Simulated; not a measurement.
# BaTiO3, ωPBEh: a self-consistent calculation at fixed positions

Program: an electronic-structure code (development build), plane waves with its own PAW datasets. The cell matches entry 1513252 of the Crystallography Open Database, at 1.036 times its volume per atom.

## Input

Lengths are in Å, energies in eV and positions fractional. Keys for the starting density, mixing and convergence are left out.

```yaml
crystal:
  lattice:
    - [4.03843164, 0.0, 0.0]
    - [0.0, 4.03843164, 0.0]
    - [0.0, 0.0, 4.08974062]
  atoms:
    - { symbol: Ba, position: [0.0, 0.0, 0.0] }
    - { symbol: Ti, position: [0.5, 0.5, 0.476], spin: 1.0 }
    - { symbol: O, position: [0.5, 0.5, 0.043] }
    - { symbol: O, position: [0.0, 0.5, 0.533] }
    - { symbol: O, position: [0.5, 0.0, 0.533] }
kpoints:
  mp_grid: { grid: [3, 3, 3], shift: [0, 0, 0] }
magnetization:
  spin_polarized: true
scf:
  occupations: { method: fermi_dirac }
hamiltonian:
  pseudopotentials: { kind: paw }
  xc: wpbeh
basis:
  ecutwfc: 420
```

## Result

The hybrid ran on the mesh above. Its free energy and density were then corrected to a 5×5×5 mesh, by adding the change that a PBE run showed between the two meshes.

- Free energy: -10160.9616 eV per cell, -2032.1923 eV per atom (its zero depends on the PAW datasets)
- Valence electrons: 40
- k-points at the start of the run: 6
- Spin: collinear, with every site's spin moment under 0.01 μB

Electrons near each atom are the smooth valence density's integral over a sphere (radii in Å: Ba 1.40, Ti 1.40, O 0.95). The spheres may overlap, only waves up to 11 Å⁻¹ are summed, and the values aren't ionic charges.

| Atom | Electrons |
|---|---|
| Ba 1 | 7.40 |
| Ti 2 | 11.71 |
| O 3 | 5.77 |
| O 4 | 5.72 |
| O 5 | 5.72 |

Long-wave Fourier components of the smooth valence density, as its integral over the cell times exp(-iG·r), in electrons:

| h k l | d, Å | Re | Im |
|---|---|---|---|
| 0 0 1 | 4.090 | -8.44 | -0.56 |
| 0 1 0 | 4.038 | -8.48 | 0.00 |
| 1 0 0 | 4.038 | -8.48 | 0.00 |
| 0 1 1 | 2.874 | 5.66 | 2.26 |
| 0 1 -1 | 2.874 | 5.66 | -2.26 |
| 1 0 1 | 2.874 | 5.66 | 2.26 |
| 1 0 -1 | 2.874 | 5.66 | -2.26 |
| 1 1 0 | 2.856 | 5.49 | 0.00 |
| 1 -1 0 | 2.856 | 5.49 | 0.00 |
| 1 1 1 | 2.341 | 7.06 | -3.41 |
| 1 1 -1 | 2.341 | 7.06 | 3.41 |
| 1 -1 1 | 2.341 | 7.06 | -3.41 |
| 1 -1 -1 | 2.341 | 7.06 | 3.41 |
| 0 0 2 | 2.045 | 14.1 | -2.75 |

This state isn't known to be the ground state. A hybrid can settle in a wrong state on a partly filled d or f shell, so these values are doubtful.
